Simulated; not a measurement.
# F12Sn2Cu2, LDA: a self-consistent calculation at fixed positions

Program: an electronic-structure code (development build), plane waves with its own PAW datasets. The cell matches entry 8103869 of the Crystallography Open Database, at 0.965 times its volume per atom.

## Input

Lengths are in Å, energies in eV and positions fractional. Keys for the starting density, mixing and convergence are left out.

```yaml
crystal:
  lattice:
    - [5.43711742, 0.0, 0.0]
    - [-2.23716189, 4.520603, 0.0]
    - [-0.4572593, -6.06500914, 8.43601916]
  atoms:
    - { symbol: F, position: [0.748, 0.118, 0.4355] }
    - { symbol: F, position: [0.748, 0.118, 0.9355] }
    - { symbol: F, position: [0.252, 0.882, 0.0645] }
    - { symbol: F, position: [0.252, 0.882, 0.5645] }
    - { symbol: F, position: [0.737, 0.876, 0.133] }
    - { symbol: F, position: [0.737, 0.876, 0.633] }
    - { symbol: F, position: [0.263, 0.124, 0.367] }
    - { symbol: F, position: [0.263, 0.124, 0.867] }
    - { symbol: Sn, position: [0.5, 0.0, 0.25] }
    - { symbol: Sn, position: [0.5, 0.0, 0.75] }
    - { symbol: Cu, position: [0.0, 0.0, 0.0] }
    - { symbol: Cu, position: [0.0, 0.0, 0.5] }
    - { symbol: F, position: [0.25, 0.497, 0.182] }
    - { symbol: F, position: [0.25, 0.497, 0.682] }
    - { symbol: F, position: [0.75, 0.503, 0.318] }
    - { symbol: F, position: [0.75, 0.503, 0.818] }
kpoints:
  mp_grid: { grid: [4, 5, 2], shift: [0.5, 0.0, 0.5] }
magnetization:
  spin_polarized: true
scf:
  occupations: { method: fermi_dirac }
hamiltonian:
  pseudopotentials: { kind: paw }
  xc: lda
basis:
  ecutwfc: 420
```

## Result

- Free energy: -34394.7598 eV per cell, -2149.6725 eV per atom (its zero depends on the PAW datasets)
- Energy extrapolated to zero smearing: -34394.6781 eV per cell
- Valence electrons: 150
- k-points at the start of the run: 20
- Spin: collinear
- Total spin moment of the cell: about 2.0 μB

Electrons near each atom are the smooth valence density's integral over a sphere (radii in Å: F 0.96, Sn 1.40, Cu 1.40). The spheres may overlap, only waves up to 11 Å⁻¹ are summed, and the values aren't ionic charges. The spin moments are the program's own, from other spheres that don't overlap.

| Atom | Electrons | Spin moment, μB |
|---|---|---|
| F 1 | 6.73 | 0.05 |
| F 2 | 6.73 | 0.05 |
| F 3 | 6.73 | 0.05 |
| F 4 | 6.73 | 0.05 |
| F 5 | 6.73 | 0.02 |
| F 6 | 6.73 | 0.02 |
| F 7 | 6.73 | 0.02 |
| F 8 | 6.73 | 0.02 |
| Sn 9 | 13.26 | 0.00 |
| Sn 10 | 13.26 | 0.00 |
| Cu 11 | 18.93 | 0.74 |
| Cu 12 | 18.93 | 0.74 |
| F 13 | 6.74 | 0.05 |
| F 14 | 6.74 | 0.05 |
| F 15 | 6.74 | 0.05 |
| F 16 | 6.74 | 0.05 |

Long-wave Fourier components of the smooth valence density, as its integral over the cell times exp(-iG·r), in electrons:

| h k l | d, Å | Re | Im |
|---|---|---|---|
| 1 0 0 | 4.574 | 9.75 | 0.00 |
| 0 1 -2 | 4.263 | 10.2 | 0.00 |
| 0 0 2 | 4.218 | 10.6 | 0.00 |
| 1 -1 0 | 4.160 | 11.8 | 0.00 |
| 1 0 -2 | 3.828 | 61.7 | 0.00 |
| 0 1 0 | 3.671 | 60.0 | 0.00 |
| 1 -1 2 | 3.668 | 59.7 | 0.00 |
| 1 1 -2 | 2.760 | 36.0 | 0.00 |
| 2 -1 0 | 2.703 | 31.0 | 0.00 |
| 1 0 2 | 2.675 | 31.9 | 0.00 |
| 0 1 -4 | 2.597 | 18.2 | 0.00 |
| 1 -1 -2 | 2.551 | 10.3 | 0.00 |
| 1 -2 2 | 2.521 | 11.5 | 0.00 |
| 2 0 -2 | 2.384 | 16.5 | 0.00 |

This state isn't known to be the ground state.
